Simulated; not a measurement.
# C8Sc6Ir2, a composed functional: a self-consistent calculation at fixed positions

Program: an electronic-structure code (development build), plane waves with its own PAW datasets. The cell matches entry 1536114 of the Crystallography Open Database, at 1.013 times its volume per atom.

## Input

Lengths are in Å, energies in eV and positions fractional. Keys for the starting density, mixing and convergence are left out.

```yaml
crystal:
  lattice:
    - [5.623853, 0.0, 0.0]
    - [2.811927, -6.147009, 0.0]
    - [1.48866, 0.0, -5.423037]
  atoms:
    - { symbol: C, position: [0.2901, 0.2582, 0.9187] }
    - { symbol: C, position: [0.4517, 0.2582, 0.0813] }
    - { symbol: C, position: [0.7099, 0.7418, 0.0813] }
    - { symbol: C, position: [0.5483, 0.7418, 0.9187] }
    - { symbol: C, position: [0.0466, 0.7438, 0.4184] }
    - { symbol: C, position: [0.2096, 0.7438, 0.5816] }
    - { symbol: C, position: [0.9534, 0.2562, 0.5816] }
    - { symbol: C, position: [0.7904, 0.2562, 0.4184] }
    - { symbol: Sc, position: [0.18953, 0.62094, 0.0] }
    - { symbol: Sc, position: [0.81047, 0.37906, 0.0] }
    - { symbol: Sc, position: [0.30846, 0.38308, 0.5] }
    - { symbol: Sc, position: [0.69154, 0.61692, 0.5] }
    - { symbol: Sc, position: [0.761, 0.0, 0.7621] }
    - { symbol: Sc, position: [0.239, 0.0, 0.2379] }
    - { symbol: Ir, position: [0.27099, 0.0, 0.72876] }
    - { symbol: Ir, position: [0.72901, 0.0, 0.27124] }
kpoints:
  mp_grid: { grid: [4, 3, 4], shift: [0.5, 0.0, 0.0] }
magnetization:
  spin_polarized: false
scf:
  occupations: { method: fermi_dirac }
  lower_state_search: "off"
hamiltonian:
  pseudopotentials: { kind: paw }
  xc: { exchange: r2scan, correlation: pbesol }
basis:
  ecutwfc: 500
```

## Result

- Free energy: -38819.4667 eV per cell, -2426.2167 eV per atom (its zero depends on the PAW datasets)
- Energy extrapolated to zero smearing: -38819.4192 eV per cell
- Valence electrons: 132
- k-points at the start of the run: 24
- Spin: not polarised

Electrons near each atom are the smooth valence density's integral over a sphere (radii in Å: C 1.06, Sc 1.40, Ir 1.40). The spheres may overlap, only waves up to 11 Å⁻¹ are summed, and the values aren't ionic charges.

| Atom | Electrons |
|---|---|
| C 1 | 4.16 |
| C 2 | 4.16 |
| C 3 | 4.16 |
| C 4 | 4.16 |
| C 5 | 4.16 |
| C 6 | 4.16 |
| C 7 | 4.16 |
| C 8 | 4.16 |
| Sc 9 | 9.78 |
| Sc 10 | 9.78 |
| Sc 11 | 9.82 |
| Sc 12 | 9.82 |
| Sc 13 | 9.88 |
| Sc 14 | 9.88 |
| Ir 15 | 16.34 |
| Ir 16 | 16.34 |

Long-wave Fourier components of the smooth valence density, as its integral over the cell times exp(-iG·r), in electrons:

| h k l | d, Å | Re | Im |
|---|---|---|---|
| 0 1 0 | 6.147 | 19.6 | 0.00 |
| 0 0 1 | 5.423 | -2.43 | 0.00 |
| 1 0 0 | 4.962 | -2.19 | 0.00 |
| 1 1 0 | 4.962 | -2.19 | 0.00 |
| 1 0 1 | 4.203 | 12.8 | 0.00 |
| 1 1 1 | 4.203 | 12.8 | 0.00 |
| 0 1 1 | 4.067 | -2.00 | 0.00 |
| 0 1 -1 | 4.067 | -2.00 | 0.00 |
| 1 0 -1 | 3.286 | -11.6 | 0.00 |
| 1 1 -1 | 3.286 | -11.6 | 0.00 |
| 1 2 0 | 3.269 | -1.98 | 0.00 |
| 1 -1 0 | 3.269 | -1.98 | 0.00 |
| 0 2 0 | 3.074 | 16.1 | 0.00 |
| 1 2 1 | 3.021 | -7.95 | 0.00 |

This state isn't known to be the ground state.
